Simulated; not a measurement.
# RbHgF3, r2SCAN: a self-consistent calculation at fixed positions

Program: an electronic-structure code (development build), plane waves with its own PAW datasets. The cell is strained, with displaced atoms. It was generated, and needn't be a real material.

## Input

Lengths are in Å, energies in eV and positions fractional. Keys for the starting density, mixing and convergence are left out.

```yaml
crystal:
  lattice:
    - [4.424911, 0.016258, -0.015928]
    - [0.016258, 4.439019, 0.021809]
    - [-0.015928, 0.021809, 4.490253]
  atoms:
    - { symbol: Rb, position: [0.005366, 0.006131, 0.000469] }
    - { symbol: Hg, position: [0.503399, 0.505135, 0.500818] }
    - { symbol: F, position: [0.01619, 0.48731, 0.502007] }
    - { symbol: F, position: [0.511687, 0.99156, 0.502736] }
    - { symbol: F, position: [0.494954, 0.48932, 0.007042] }
kpoints:
  mp_grid: { grid: [4, 4, 4], shift: [0.5, 0.0, 0.5] }
magnetization:
  spin_polarized: false
scf:
  occupations: { method: gaussian, width: 0.1371 }
  lower_state_search: "off"
hamiltonian:
  pseudopotentials: { kind: paw }
  xc: r2scan
basis:
  ecutwfc: 500
```

## Result

- Free energy: -19537.0921 eV per cell, -3907.4184 eV per atom (its zero depends on the PAW datasets)
- Energy extrapolated to zero smearing: -19537.0921 eV per cell
- Valence electrons: 50
- k-points at the start of the run: 32
- Spin: not polarised

Electrons near each atom are the smooth valence density's integral over a sphere (radii in Å: Rb 1.40, Hg 1.40, F 0.96). The spheres may overlap, only waves up to 11 Å⁻¹ are summed, and the values aren't ionic charges.

| Atom | Electrons |
|---|---|
| Rb 1 | 7.44 |
| Hg 2 | 18.53 |
| F 3 | 6.72 |
| F 4 | 6.72 |
| F 5 | 6.71 |

Long-wave Fourier components of the smooth valence density, as the integral over the cell of the density times exp(-iG·r), in electrons:

| h k l | d, Å | Re | Im |
|---|---|---|---|
| 0 0 1 | 4.490 | -16.1 | -0.03 |
| 0 1 0 | 4.439 | -16.1 | -0.33 |
| 1 0 0 | 4.425 | -16.1 | -0.24 |
| 0 1 1 | 3.172 | 11.8 | -0.63 |
| 1 0 -1 | 3.163 | 11.8 | -0.60 |
| 1 1 0 | 3.145 | 11.7 | -0.22 |
| 0 1 -1 | 3.141 | 11.7 | -1.01 |
| 1 0 1 | 3.140 | 11.7 | -0.31 |
| 1 -1 0 | 3.122 | 11.8 | 1.69 |
| 1 1 1 | 2.578 | 7.48 | 0.31 |
| 1 -1 -1 | 2.578 | 7.39 | -1.50 |
| 1 1 -1 | 2.574 | 7.43 | 0.96 |
| 1 -1 1 | 2.549 | 7.26 | -2.12 |
| 0 0 2 | 2.245 | 25.3 | -0.78 |

This state isn't known to be the ground state.
